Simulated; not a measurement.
# PdBaTb2O5, r2SCAN: a self-consistent calculation at fixed positions

Program: an electronic-structure code (development build), plane waves with its own PAW datasets. The cell is a known structure type with other elements put in, at an estimated volume. It was generated, and needn't be a real material.

## Input

Lengths are in Å, energies in eV and positions fractional. Keys for the starting density, mixing and convergence are left out.

```yaml
crystal:
  lattice:
    - [0.0, 5.917779, 0.0]
    - [3.85982, 0.0, 0.0]
    - [1.92991, 2.95889, -5.81932]
  atoms:
    - { symbol: Pd, position: [0.5, 0.5, 0.0] }
    - { symbol: Ba, position: [0.0, 0.0, 0.0] }
    - { symbol: Tb, position: [0.7028, 0.2028, 0.5944] }
    - { symbol: Tb, position: [0.2972, 0.7972, 0.4056] }
    - { symbol: O, position: [0.086, 0.325, 0.35] }
    - { symbol: O, position: [0.564, 0.325, 0.35] }
    - { symbol: O, position: [0.914, 0.675, 0.65] }
    - { symbol: O, position: [0.436, 0.675, 0.65] }
    - { symbol: O, position: [0.5, 0.0, 0.0] }
kpoints:
  mp_grid: { grid: [4, 5, 3], shift: [0.5, 0.5, 0.5] }
magnetization:
  spin_polarized: false
scf:
  occupations: { method: gaussian, width: 0.1911 }
  lower_state_search: standard
hamiltonian:
  pseudopotentials: { kind: paw }
  xc: r2scan
basis:
  ecutwfc: 500
```

## Result

- Free energy: -35705.1952 eV per cell, -3967.2439 eV per atom (its zero depends on the PAW datasets)
- Energy extrapolated to zero smearing: -35705.1446 eV per cell
- Valence electrons: 96
- k-points at the start of the run: 30
- Spin: not polarised

Electrons near each atom are the smooth valence density's integral over a sphere (radii in Å: Pd 1.40, Ba 1.40, Tb 1.40, O 0.95). The spheres may overlap, only waves up to 11 Å⁻¹ are summed, and the values aren't ionic charges.

| Atom | Electrons |
|---|---|
| Pd 1 | 17.58 |
| Ba 2 | 7.31 |
| Tb 3 | 17.09 |
| Tb 4 | 17.09 |
| O 5 | 5.69 |
| O 6 | 5.69 |
| O 7 | 5.69 |
| O 8 | 5.69 |
| O 9 | 5.84 |

Long-wave Fourier components of the smooth valence density, as its integral over the cell times exp(-iG·r), in electrons:

| h k l | d, Å | Re | Im |
|---|---|---|---|
| 0 0 1 | 5.819 | -11.7 | 0.00 |
| 1 0 0 | 5.275 | -24.2 | 0.00 |
| 1 0 1 | 5.275 | -24.2 | 0.00 |
| 0 1 0 | 3.664 | -5.17 | 0.00 |
| 0 1 1 | 3.664 | -5.17 | 0.00 |
| 1 0 -1 | 3.244 | 7.26 | 0.00 |
| 1 0 2 | 3.244 | 7.26 | 0.00 |
| 1 1 1 | 3.233 | -11.8 | 0.00 |
| 1 -1 0 | 3.233 | -11.8 | 0.00 |
| 2 0 1 | 2.959 | 24.1 | 0.00 |
| 0 0 2 | 2.910 | 21.9 | 0.00 |
| 1 1 0 | 2.826 | 27.4 | 0.00 |
| 1 -1 1 | 2.826 | 27.4 | 0.00 |
| 1 1 2 | 2.826 | 27.4 | 0.00 |

This state isn't known to be the ground state.
